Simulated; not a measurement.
# MnAu2, PBE: a self-consistent calculation at fixed positions

Program: an electronic-structure code (development build), plane waves with its own PAW datasets. The cell matches entry 2310083 of the Crystallography Open Database, at 1.049 times its volume per atom.

## Input

Lengths are in Å, energies in eV and positions fractional. Keys for the starting density, mixing and convergence are left out.

```yaml
crystal:
  lattice:
    - [0.0, 3.416753, 0.0]
    - [3.416753, 0.0, 0.0]
    - [1.708376, 1.708376, -4.364665]
  atoms:
    - { symbol: Mn, position: [0.0, 0.0, 0.0] }
    - { symbol: Au, position: [0.35, 0.35, 0.3] }
    - { symbol: Au, position: [0.65, 0.65, 0.7] }
kpoints:
  mp_grid: { grid: [6, 6, 4], shift: [0.0, 0.0, 0.5] }
magnetization:
  spin_polarized: false
scf:
  occupations: { method: fermi_dirac }
  lower_state_search: "off"
hamiltonian:
  pseudopotentials: { kind: paw }
  xc: pbe
basis:
  ecutwfc: 420
```

## Result

- Free energy: -30195.7848 eV per cell, -10065.2616 eV per atom (its zero depends on the PAW datasets)
- Energy extrapolated to zero smearing: -30195.6530 eV per cell
- Valence electrons: 53
- k-points at the start of the run: 42
- Spin: not polarised

Electrons near each atom are the smooth valence density's integral over a sphere (radii in Å: Mn 1.40, Au 1.40). The spheres may overlap, only waves up to 11 Å⁻¹ are summed, and the values aren't ionic charges.

| Atom | Electrons |
|---|---|
| Mn 1 | 14.25 |
| Au 2 | 17.87 |
| Au 3 | 17.87 |

Long-wave Fourier components of the smooth valence density, as its integral over the cell times exp(-iG·r), in electrons:

| h k l | d, Å | Re | Im |
|---|---|---|---|
| 0 0 1 | 4.365 | 3.18 | 0.00 |
| 0 1 0 | 3.182 | -3.71 | 0.00 |
| 0 1 1 | 3.182 | -3.71 | 0.00 |
| 1 0 0 | 3.182 | -3.71 | 0.00 |
| 1 0 1 | 3.182 | -3.71 | 0.00 |
| 1 1 1 | 2.416 | 27.4 | 0.00 |
| 1 -1 0 | 2.416 | 27.4 | 0.00 |
| 0 1 -1 | 2.215 | 23.9 | 0.00 |
| 0 1 2 | 2.215 | 23.9 | 0.00 |
| 1 0 2 | 2.215 | 23.9 | 0.00 |
| 1 0 -1 | 2.215 | 23.9 | 0.00 |
| 0 0 2 | 2.182 | -5.01 | 0.00 |
| 1 1 0 | 2.114 | 3.16 | 0.00 |
| 1 1 2 | 2.114 | 3.16 | 0.00 |

This state isn't known to be the ground state.
